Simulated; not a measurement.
# PdH, r2SCAN: a self-consistent calculation at fixed positions

Program: an electronic-structure code (development build), plane waves with its own PAW datasets. The cell matches entry 1539199 of the Crystallography Open Database, at 0.977 times its volume per atom.

## Input

Lengths are in Å, energies in eV and positions fractional. Keys for the starting density, mixing and convergence are left out.

```yaml
crystal:
  lattice:
    - [0.0, 2.026748, 2.026748]
    - [2.026748, 0.0, 2.026748]
    - [2.026748, 2.026748, 0.0]
  atoms:
    - { symbol: Pd, position: [0.0, 0.0, 0.0] }
    - { symbol: H, position: [0.5, 0.5, 0.5] }
kpoints:
  mp_grid: { grid: [8, 8, 8], shift: [0.0, 0.0, 0.0] }
magnetization:
  spin_polarized: false
scf:
  occupations: { method: fermi_dirac }
  lower_state_search: "off"
hamiltonian:
  pseudopotentials: { kind: paw }
  xc: r2scan
basis:
  ecutwfc: 500
```

## Result

- Free energy: -7001.8140 eV per cell, -3500.9070 eV per atom (its zero depends on the PAW datasets)
- Energy extrapolated to zero smearing: -7001.8053 eV per cell
- Valence electrons: 19
- k-points at the start of the run: 29
- Spin: not polarised

Electrons near each atom are the smooth valence density's integral over a sphere (radii in Å: Pd 1.40, H 0.66). The spheres may overlap, only waves up to 11 Å⁻¹ are summed, and the values aren't ionic charges.

| Atom | Electrons |
|---|---|
| Pd 1 | 17.52 |
| H 2 | 0.63 |

Long-wave Fourier components of the smooth valence density, as its integral over the cell times exp(-iG·r), in electrons:

| h k l | d, Å | Re | Im |
|---|---|---|---|
| 0 0 1 | 2.340 | 8.69 | 0.00 |
| 0 1 0 | 2.340 | 8.69 | 0.00 |
| 1 0 0 | 2.340 | 8.69 | 0.00 |
| 1 1 1 | 2.340 | 8.69 | 0.00 |
| 0 1 1 | 2.027 | 7.97 | 0.00 |
| 1 0 1 | 2.027 | 7.97 | 0.00 |
| 1 1 0 | 2.027 | 7.97 | 0.00 |
| 0 1 -1 | 1.433 | 3.94 | 0.00 |
| 1 0 -1 | 1.433 | 3.94 | 0.00 |
| 1 1 2 | 1.433 | 3.94 | 0.00 |
| 1 2 1 | 1.433 | 3.94 | 0.00 |
| 1 -1 0 | 1.433 | 3.94 | 0.00 |
| 2 1 1 | 1.433 | 3.94 | 0.00 |
| 0 1 2 | 1.222 | 2.07 | 0.00 |

This state isn't known to be the ground state.
